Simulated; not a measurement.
# Pd2Si2LuCu2Be4, r2SCAN: a self-consistent calculation at fixed positions

Program: an electronic-structure code (development build), plane waves with its own PAW datasets. The cell is a stack of two films. It was generated, and needn't be a real material.

## Input

Lengths are in Å, energies in eV and positions fractional. Keys for the starting density, mixing and convergence are left out.

```yaml
crystal:
  lattice:
    - [4.031092, 0.034928, 0.113239]
    - [1.977691, -4.425841, -0.061786]
    - [0.223757, 0.215876, 8.138138]
  atoms:
    - { symbol: Pd, position: [0.728775, 0.057105, 0.325501] }
    - { symbol: Pd, position: [0.286861, 0.922759, 0.03481] }
    - { symbol: Si, position: [0.334011, 0.880112, 0.396847] }
    - { symbol: Si, position: [0.55264, 0.475509, 0.526892] }
    - { symbol: Lu, position: [0.020498, 0.516052, 0.179106] }
    - { symbol: Cu, position: [0.451116, 0.489472, 0.808669] }
    - { symbol: Cu, position: [0.760984, 0.815421, 0.876832] }
    - { symbol: Be, position: [0.947313, 0.977163, 0.669342] }
    - { symbol: Be, position: [0.109238, 0.158411, 0.863517] }
    - { symbol: Be, position: [0.474263, 0.957961, 0.681504] }
    - { symbol: Be, position: [0.977995, 0.419433, 0.678179] }
kpoints:
  mp_grid: { grid: [5, 4, 3], shift: [0.5, 0.5, 0.0] }
magnetization:
  spin_polarized: false
scf:
  occupations: { method: fermi_dirac, width: 0.0155 }
  lower_state_search: "off"
hamiltonian:
  pseudopotentials: { kind: paw }
  xc: r2scan
basis:
  ecutwfc: 500
```

## Result

- Free energy: -43626.3439 eV per cell, -3966.0313 eV per atom (its zero depends on the PAW datasets)
- Energy extrapolated to zero smearing: -43626.3412 eV per cell
- Valence electrons: 115
- k-points at the start of the run: 30
- Spin: not polarised

Electrons near each atom are the smooth valence density's integral over a sphere (radii in Å: Pd 1.40, Si 1.40, Lu 1.40, Cu 1.40, Be 1.31). The spheres may overlap, only waves up to 11 Å⁻¹ are summed, and the values aren't ionic charges.

| Atom | Electrons |
|---|---|
| Pd 1 | 17.79 |
| Pd 2 | 17.86 |
| Si 3 | 4.03 |
| Si 4 | 3.79 |
| Lu 5 | 22.86 |
| Cu 6 | 18.85 |
| Cu 7 | 19.38 |
| Be 8 | 2.32 |
| Be 9 | 3.37 |
| Be 10 | 2.53 |
| Be 11 | 2.40 |

Long-wave Fourier components of the smooth valence density, as its integral over the cell times exp(-iG·r), in electrons:

| h k l | d, Å | Re | Im |
|---|---|---|---|
| 0 0 1 | 8.120 | 31.3 | -5.60 |
| 0 1 0 | 4.438 | -2.31 | 18.1 |
| 0 0 2 | 4.060 | -19.2 | 17.1 |
| 0 1 -1 | 3.983 | 6.04 | 25.2 |
| 0 1 1 | 3.811 | -11.7 | 11.2 |
| 1 0 0 | 3.687 | -0.79 | 7.60 |
| 1 1 0 | 3.646 | -10.3 | 14.0 |
| 1 0 1 | 3.452 | 2.75 | -35.6 |
| 1 1 1 | 3.362 | -9.64 | 8.28 |
| 1 1 -1 | 3.292 | -13.9 | -23.4 |
| 1 0 -1 | 3.270 | 3.71 | 16.2 |
| 0 1 -2 | 3.077 | 29.8 | -7.48 |
| 0 1 2 | 2.920 | 17.0 | 21.7 |
| 1 0 2 | 2.833 | -28.1 | -32.7 |

This state isn't known to be the ground state.
